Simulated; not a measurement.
# Cs2Pd2Br6, r2SCAN: a self-consistent calculation at fixed positions

Program: an electronic-structure code (development build), plane waves with its own PAW datasets. The cell is a known structure type with other elements put in, at an estimated volume. It was generated, and needn't be a real material.

## Input

Lengths are in Å, energies in eV and positions fractional. Keys for the starting density, mixing and convergence are left out.

```yaml
crystal:
  lattice:
    - [0.0, 5.30059441, 5.30059441]
    - [5.30059441, 0.0, 5.30059441]
    - [5.30059441, 5.30059441, 0.0]
  atoms:
    - { symbol: Cs, position: [0.25, 0.25, 0.25] }
    - { symbol: Cs, position: [0.75, 0.75, 0.75] }
    - { symbol: Pd, position: [0.5, 0.5, 0.5] }
    - { symbol: Pd, position: [0.0, 0.0, 0.0] }
    - { symbol: Br, position: [0.76, 0.24, 0.24] }
    - { symbol: Br, position: [0.24, 0.76, 0.24] }
    - { symbol: Br, position: [0.24, 0.76, 0.76] }
    - { symbol: Br, position: [0.76, 0.24, 0.76] }
    - { symbol: Br, position: [0.24, 0.24, 0.76] }
    - { symbol: Br, position: [0.76, 0.76, 0.24] }
kpoints:
  mp_grid: { grid: [3, 3, 3], shift: [0.0, 0.0, 0.0] }
magnetization:
  spin_polarized: false
scf:
  occupations: { method: cold, width: 0.016 }
  lower_state_search: "off"
hamiltonian:
  pseudopotentials: { kind: paw }
  xc: r2scan
basis:
  ecutwfc: 500
```

## Result

- Free energy: -42111.2948 eV per cell, -4211.1295 eV per atom (its zero depends on the PAW datasets)
- Energy extrapolated to zero smearing: -42111.2948 eV per cell
- Valence electrons: 96
- k-points at the start of the run: 4
- Spin: not polarised

Electrons near each atom are the smooth valence density's integral over a sphere (radii in Å: Cs 1.40, Pd 1.40, Br 1.40). The spheres may overlap, only waves up to 11 Å⁻¹ are summed, and the values aren't ionic charges.

| Atom | Electrons |
|---|---|
| Cs 1 | 6.68 |
| Cs 2 | 6.68 |
| Pd 3 | 16.95 |
| Pd 4 | 17.23 |
| Br 5 | 6.11 |
| Br 6 | 6.11 |
| Br 7 | 6.11 |
| Br 8 | 6.11 |
| Br 9 | 6.11 |
| Br 10 | 6.11 |

Long-wave Fourier components of the smooth valence density, as its integral over the cell times exp(-iG·r), in electrons:

| h k l | d, Å | Re | Im |
|---|---|---|---|
| 0 0 1 | 6.121 | 2.10 | 0.00 |
| 0 1 0 | 6.121 | 2.10 | 0.00 |
| 1 0 0 | 6.121 | 2.10 | 0.00 |
| 1 1 1 | 6.121 | 2.10 | 0.00 |
| 0 1 1 | 5.301 | 29.3 | 0.00 |
| 1 0 1 | 5.301 | 29.3 | 0.00 |
| 1 1 0 | 5.301 | 29.3 | 0.00 |
| 0 1 -1 | 3.748 | 27.3 | 0.00 |
| 1 0 -1 | 3.748 | 27.3 | 0.00 |
| 1 1 2 | 3.748 | 27.3 | 0.00 |
| 1 2 1 | 3.748 | 27.3 | 0.00 |
| 1 -1 0 | 3.748 | 27.3 | 0.00 |
| 2 1 1 | 3.748 | 27.3 | 0.00 |
| 1 1 -1 | 3.196 | -0.47 | 0.00 |

This state isn't known to be the ground state.
